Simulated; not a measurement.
# Ti4Rh4As4, revPBE: a self-consistent calculation at fixed positions

Program: an electronic-structure code (development build), plane waves with its own PAW datasets. The cell is a known structure type with other elements put in, at an estimated volume. It was generated, and needn't be a real material.

## Input

Lengths are in Å, energies in eV and positions fractional. Keys for the starting density, mixing and convergence are left out.

```yaml
crystal:
  lattice:
    - [6.107068, 0.0, 0.0]
    - [0.0, 3.865677, 0.0]
    - [0.0, 0.0, 7.253562]
  atoms:
    - { symbol: Ti, position: [0.86, 0.25, 0.06] }
    - { symbol: Ti, position: [0.64, 0.75, 0.56] }
    - { symbol: Ti, position: [0.36, 0.25, 0.44] }
    - { symbol: Ti, position: [0.14, 0.75, 0.94] }
    - { symbol: Rh, position: [0.97, 0.25, 0.677] }
    - { symbol: Rh, position: [0.53, 0.75, 0.177] }
    - { symbol: Rh, position: [0.47, 0.25, 0.823] }
    - { symbol: Rh, position: [0.03, 0.75, 0.323] }
    - { symbol: As, position: [0.247, 0.25, 0.121] }
    - { symbol: As, position: [0.253, 0.75, 0.621] }
    - { symbol: As, position: [0.747, 0.25, 0.379] }
    - { symbol: As, position: [0.753, 0.75, 0.879] }
kpoints:
  mp_grid: { grid: [3, 5, 3], shift: [0.5, 0.0, 0.0] }
magnetization:
  spin_polarized: false
scf:
  occupations: { method: fermi_dirac }
  lower_state_search: "off"
hamiltonian:
  pseudopotentials: { kind: paw }
  xc: revpbe
basis:
  ecutwfc: 420
```

## Result

- Free energy: -55089.7600 eV per cell, -4590.8133 eV per atom (its zero depends on the PAW datasets)
- Energy extrapolated to zero smearing: -55089.5861 eV per cell
- Valence electrons: 176
- k-points at the start of the run: 12
- Spin: not polarised

Electrons near each atom are the smooth valence density's integral over a sphere (radii in Å: Ti 1.40, Rh 1.40, As 1.40). The spheres may overlap, only waves up to 11 Å⁻¹ are summed, and the values aren't ionic charges.

| Atom | Electrons |
|---|---|
| Ti 1 | 11.46 |
| Ti 2 | 11.46 |
| Ti 3 | 11.46 |
| Ti 4 | 11.46 |
| Rh 5 | 16.34 |
| Rh 6 | 16.34 |
| Rh 7 | 16.34 |
| Rh 8 | 16.34 |
| As 9 | 14.71 |
| As 10 | 14.71 |
| As 11 | 14.71 |
| As 12 | 14.71 |

Long-wave Fourier components of the smooth valence density, as its integral over the cell times exp(-iG·r), in electrons:

| h k l | d, Å | Re | Im |
|---|---|---|---|
| 1 0 1 | 4.672 | -0.73 | 0.00 |
| 1 0 -1 | 4.672 | -0.73 | 0.00 |
| 0 0 2 | 3.627 | -3.10 | 0.00 |
| 0 1 1 | 3.412 | 0.55 | 0.00 |
| 0 1 -1 | 3.412 | -0.55 | 0.00 |
| 1 0 2 | 3.118 | -18.6 | 0.00 |
| 1 0 -2 | 3.118 | 18.6 | 0.00 |
| 2 0 0 | 3.054 | -5.53 | 0.00 |
| 1 1 1 | 2.978 | -11.7 | 0.00 |
| 1 1 -1 | 2.978 | -11.7 | 0.00 |
| 1 -1 1 | 2.978 | 11.7 | 0.00 |
| 1 -1 -1 | 2.978 | 11.7 | 0.00 |
| 2 0 1 | 2.814 | -4.33 | 0.00 |
| 2 0 -1 | 2.814 | 4.33 | 0.00 |

This state isn't known to be the ground state.
